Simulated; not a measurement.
# CdCrF6, PBE with spin-orbit coupling: a self-consistent calculation at fixed positions

Program: an electronic-structure code (development build), plane waves with its own PAW datasets. The cell matches entry 1525283 of the Crystallography Open Database, at 1.013 times its volume per atom.

## Input

Lengths are in Å, energies in eV and positions fractional. Keys for the starting density, mixing and convergence are left out.

```yaml
crystal:
  lattice:
    - [2.581132, 4.470651, 0.0]
    - [-2.581132, 4.470651, 0.0]
    - [0.0, -2.980434, 4.711992]
  atoms:
    - { symbol: Cd, position: [0.5, 0.5, 0.5] }
    - { symbol: Cr, position: [0.0, 0.0, 0.0], spin: 3, spin_axis: [0.5, 0.86603, 0.0] }
    - { symbol: F, position: [0.22, 0.63, 0.775] }
    - { symbol: F, position: [0.925, 0.22, 0.775] }
    - { symbol: F, position: [0.63, 0.925, 0.775] }
    - { symbol: F, position: [0.78, 0.37, 0.225] }
    - { symbol: F, position: [0.075, 0.78, 0.225] }
    - { symbol: F, position: [0.37, 0.075, 0.225] }
kpoints:
  mp_grid: { grid: [4, 4, 4], shift: [0.0, 0.0, 0.0] }
magnetization:
  noncollinear: true
  spin_orbit: true
scf:
  occupations: { method: gaussian, width: 0.0741 }
hamiltonian:
  pseudopotentials: { kind: paw_fr }
  xc: pbe
basis:
  ecutwfc: 420
```

## Result

- Free energy: -16487.4740 eV per cell, -2060.9343 eV per atom (its zero depends on the PAW datasets)
- Energy extrapolated to zero smearing: -16487.4697 eV per cell
- Valence electrons: 76
- k-points at the start of the run: 36
- Spin: spinor wavefunctions
- Total spin moment of the cell: about (1.0, 1.7, 0.0) μB

Electrons near each atom are the smooth valence density's integral over a sphere (radii in Å: Cd 1.40, Cr 1.40, F 0.96). The spheres may overlap, only waves up to 11 Å⁻¹ are summed, and the values aren't ionic charges. The spin moments are the program's own, under a smooth weight round each atom that overlaps its neighbours', so an atom can show some of a neighbour's spin and they needn't add up to the total.

| Atom | Electrons | Spin moment (x, y, z), μB |
|---|---|---|
| Cd 1 | 18.55 | 0.00, 0.01, 0.00 |
| Cr 2 | 14.80 | 0.88, 1.52, 0.00 |
| F 3 | 6.70 | 0.07, 0.12, 0.00 |
| F 4 | 6.70 | 0.07, 0.12, 0.00 |
| F 5 | 6.70 | 0.07, 0.12, 0.00 |
| F 6 | 6.70 | 0.07, 0.12, 0.00 |
| F 7 | 6.70 | 0.07, 0.12, 0.00 |
| F 8 | 6.70 | 0.07, 0.12, 0.00 |

Long-wave Fourier components of the smooth valence density, as its integral over the cell times exp(-iG·r), in electrons:

| h k l | d, Å | Re | Im |
|---|---|---|---|
| 0 0 1 | 4.712 | 0.79 | 0.00 |
| 0 1 0 | 4.263 | -0.18 | 0.00 |
| 1 0 0 | 4.263 | -0.18 | 0.00 |
| 1 1 -1 | 4.263 | -0.18 | 0.00 |
| 0 1 -1 | 3.778 | 28.5 | 0.00 |
| 1 0 -1 | 3.778 | 28.5 | 0.00 |
| 1 1 0 | 3.778 | 28.5 | 0.00 |
| 0 1 1 | 2.772 | 20.0 | 0.00 |
| 1 0 1 | 2.772 | 20.0 | 0.00 |
| 1 1 -2 | 2.772 | 20.0 | 0.00 |
| 1 -1 0 | 2.581 | 6.35 | 0.00 |
| 1 2 -1 | 2.581 | 6.35 | 0.00 |
| 2 1 -1 | 2.581 | 6.35 | 0.00 |
| 0 1 -2 | 2.389 | -6.51 | 0.00 |

This state isn't known to be the ground state.
